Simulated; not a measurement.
# IrBr2I, PBE: a self-consistent calculation at fixed positions

Program: an electronic-structure code (development build), plane waves with its own PAW datasets. The system is an isolated atom, molecule or cluster in a periodic box.

## Input

Lengths are in Å, energies in eV and positions fractional. Keys for the starting density, mixing and convergence are left out.

```yaml
crystal:
  lattice:
    - [13.935966, 0.0, 0.0]
    - [0.0, 13.935966, 0.0]
    - [0.0, 0.0, 13.935966]
  atoms:
    - { symbol: Ir, position: [0.5, 0.5, 0.5] }
    - { symbol: Br, position: [0.691201491, 0.5, 0.5] }
    - { symbol: Br, position: [0.404399255, 0.665585348, 0.5] }
    - { symbol: I, position: [0.39597928, 0.319830828, 0.5] }
kpoints:
  mp_grid: { grid: [1, 1, 1], shift: [0.0, 0.0, 0.0] }
magnetization:
  spin_polarized: false
scf:
  occupations: { method: methfessel_paxton, width: 0.1295 }
  lower_state_search: "off"
hamiltonian:
  pseudopotentials: { kind: paw }
  xc: pbe
basis:
  ecutwfc: 420
```

## Result

- Free energy: -25010.4966 eV per cell, -6252.6241 eV per atom (its zero depends on the PAW datasets)
- Energy extrapolated to zero smearing: -25010.4814 eV per cell
- Valence electrons: 48
- k-points at the start of the run: 1
- Spin: not polarised

Electrons near each atom are the smooth valence density's integral over a sphere (radii in Å: Ir 1.40, Br 1.40, I 1.40). The spheres may overlap, only waves up to 11 Å⁻¹ are summed, and the values aren't ionic charges.

| Atom | Electrons |
|---|---|
| Ir 1 | 15.31 |
| Br 2 | 5.87 |
| Br 3 | 5.87 |
| I 4 | 14.93 |

Long-wave Fourier components of the smooth valence density, as its integral over the cell times exp(-iG·r), in electrons:

| h k l | d, Å | Re | Im |
|---|---|---|---|
| 0 0 1 | 13.936 | -46.4 | 0.00 |
| 0 1 0 | 13.936 | -33.6 | -9.11 |
| 1 0 0 | 13.936 | -37.6 | -7.52 |
| 0 1 1 | 9.854 | 32.5 | 8.93 |
| 0 1 -1 | 9.854 | 32.5 | 8.93 |
| 1 0 1 | 9.854 | 36.4 | 7.33 |
| 1 0 -1 | 9.854 | 36.4 | 7.33 |
| 1 1 0 | 9.854 | 20.8 | 6.92 |
| 1 -1 0 | 9.854 | 32.1 | -6.92 |
| 1 1 1 | 8.046 | -20.1 | -6.86 |
| 1 1 -1 | 8.046 | -20.1 | -6.86 |
| 1 -1 1 | 8.046 | -31.2 | 6.73 |
| 1 -1 -1 | 8.046 | -31.2 | 6.73 |
| 0 0 2 | 6.968 | 41.9 | 0.00 |

This state isn't known to be the ground state.
